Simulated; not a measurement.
# Se6NaBiCs2, PBE with spin-orbit coupling: a self-consistent calculation at fixed positions

Program: an electronic-structure code (development build), plane waves with its own PAW datasets. The cell is a known structure type with other elements put in, at an estimated volume. It was generated, and needn't be a real material.

## Input

Lengths are in Å, energies in eV and positions fractional. Keys for the starting density, mixing and convergence are left out.

```yaml
crystal:
  lattice:
    - [0.0, 5.137501, 5.137501]
    - [5.137501, 0.0, 5.137501]
    - [5.137501, 5.137501, 0.0]
  atoms:
    - { symbol: Se, position: [0.76, 0.24, 0.24] }
    - { symbol: Se, position: [0.24, 0.76, 0.24] }
    - { symbol: Se, position: [0.24, 0.76, 0.76] }
    - { symbol: Se, position: [0.76, 0.24, 0.76] }
    - { symbol: Se, position: [0.24, 0.24, 0.76] }
    - { symbol: Se, position: [0.76, 0.76, 0.24] }
    - { symbol: Na, position: [0.5, 0.5, 0.5] }
    - { symbol: Bi, position: [0.0, 0.0, 0.0] }
    - { symbol: Cs, position: [0.25, 0.25, 0.25] }
    - { symbol: Cs, position: [0.75, 0.75, 0.75] }
kpoints:
  mp_grid: { grid: [3, 3, 3], shift: [0.0, 0.0, 0.0] }
magnetization:
  noncollinear: true
  spin_orbit: true
scf:
  occupations: { method: fermi_dirac }
hamiltonian:
  pseudopotentials: { kind: paw_fr }
  xc: pbe
basis:
  ecutwfc: 420
```

## Result

- Free energy: -58089.8510 eV per cell, -5808.9851 eV per atom (its zero depends on the PAW datasets)
- Energy extrapolated to zero smearing: -58089.7365 eV per cell
- Valence electrons: 138
- k-points at the start of the run: 4
- Spin: spinor wavefunctions, with every site's spin moment under 0.01 μB

Electrons near each atom are the smooth valence density's integral over a sphere (radii in Å: Se 1.40, Na 1.40, Bi 1.40, Cs 1.40). The spheres may overlap, only waves up to 11 Å⁻¹ are summed, and the values aren't ionic charges.

| Atom | Electrons |
|---|---|
| Se 1 | 14.99 |
| Se 2 | 14.99 |
| Se 3 | 14.99 |
| Se 4 | 14.99 |
| Se 5 | 14.99 |
| Se 6 | 14.99 |
| Na 7 | 8.59 |
| Bi 8 | 13.39 |
| Cs 9 | 6.72 |
| Cs 10 | 6.72 |

Long-wave Fourier components of the smooth valence density, as its integral over the cell times exp(-iG·r), in electrons:

| h k l | d, Å | Re | Im |
|---|---|---|---|
| 0 0 1 | 5.932 | 9.61 | 0.00 |
| 0 1 0 | 5.932 | 9.61 | 0.00 |
| 1 0 0 | 5.932 | 9.61 | 0.00 |
| 1 1 1 | 5.932 | 9.61 | 0.00 |
| 0 1 1 | 5.138 | 35.3 | 0.00 |
| 1 0 1 | 5.138 | 35.3 | 0.00 |
| 1 1 0 | 5.138 | 35.3 | 0.00 |
| 0 1 -1 | 3.633 | 0.75 | 0.00 |
| 1 0 -1 | 3.633 | 0.75 | 0.00 |
| 1 1 2 | 3.633 | 0.75 | 0.00 |
| 1 -1 0 | 3.633 | 0.75 | 0.00 |
| 1 2 1 | 3.633 | 0.75 | 0.00 |
| 2 1 1 | 3.633 | 0.75 | 0.00 |
| 0 0 2 | 2.966 | -55.7 | 0.00 |

This state isn't known to be the ground state.
